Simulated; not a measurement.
# K4TbAs2, PBE: a self-consistent calculation at fixed positions

Program: an electronic-structure code (development build), plane waves with its own PAW datasets. The cell is disordered. It was generated, and needn't be a real material.

## Input

Lengths are in Å, energies in eV and positions fractional. Keys for the starting density, mixing and convergence are left out.

```yaml
crystal:
  lattice:
    - [7.445467, -0.600687, 0.495108]
    - [-0.486663, 5.684145, 0.656963]
    - [-0.751975, 0.647411, 7.005368]
  atoms:
    - { symbol: K, position: [0.937292, 0.938925, 0.923655] }
    - { symbol: K, position: [0.495421, 0.575837, 0.108109] }
    - { symbol: K, position: [0.086689, 0.028373, 0.41594] }
    - { symbol: K, position: [0.580878, 0.001305, 0.428498] }
    - { symbol: Tb, position: [0.71838, 0.450371, 0.707496] }
    - { symbol: As, position: [0.906386, 0.517662, 0.306312] }
    - { symbol: As, position: [0.084691, 0.445583, 0.002696] }
kpoints:
  mp_grid: { grid: [3, 3, 3], shift: [0.5, 0.0, 0.0] }
magnetization:
  spin_polarized: false
scf:
  occupations: { method: fermi_dirac }
  lower_state_search: "off"
hamiltonian:
  pseudopotentials: { kind: paw }
  xc: pbe
basis:
  ecutwfc: 420
```

## Result

- Free energy: -25802.0620 eV per cell, -3686.0089 eV per atom (its zero depends on the PAW datasets)
- Energy extrapolated to zero smearing: -25801.5831 eV per cell
- Valence electrons: 85
- k-points at the start of the run: 14
- Spin: not polarised

Electrons near each atom are the smooth valence density's integral over a sphere (radii in Å: K 1.40, Tb 1.40, As 1.40). The spheres may overlap, only waves up to 11 Å⁻¹ are summed, and the values aren't ionic charges.

| Atom | Electrons |
|---|---|
| K 1 | 7.91 |
| K 2 | 7.86 |
| K 3 | 7.85 |
| K 4 | 7.85 |
| Tb 5 | 16.81 |
| As 6 | 13.89 |
| As 7 | 13.88 |

Long-wave Fourier components of the smooth valence density, as its integral over the cell times exp(-iG·r), in electrons:

| h k l | d, Å | Re | Im |
|---|---|---|---|
| 1 0 0 | 7.393 | 19.8 | 20.0 |
| 0 0 1 | 6.912 | 3.93 | -5.51 |
| 0 1 0 | 5.548 | -26.3 | -3.14 |
| 1 0 -1 | 5.087 | 18.5 | -4.60 |
| 1 0 1 | 5.012 | -0.73 | -17.2 |
| 0 1 1 | 4.847 | -8.95 | 0.93 |
| 1 -1 0 | 4.795 | -6.48 | -9.16 |
| 1 -1 -1 | 4.345 | -2.72 | 11.7 |
| 1 1 0 | 4.149 | -6.08 | -15.0 |
| 0 1 -1 | 3.944 | -18.7 | 3.11 |
| 1 1 1 | 3.814 | 1.46 | 24.3 |
| 2 0 0 | 3.697 | 13.3 | -10.4 |
| 1 -1 1 | 3.631 | 13.1 | 21.6 |
| 0 0 2 | 3.456 | 2.33 | 8.79 |

This state isn't known to be the ground state.
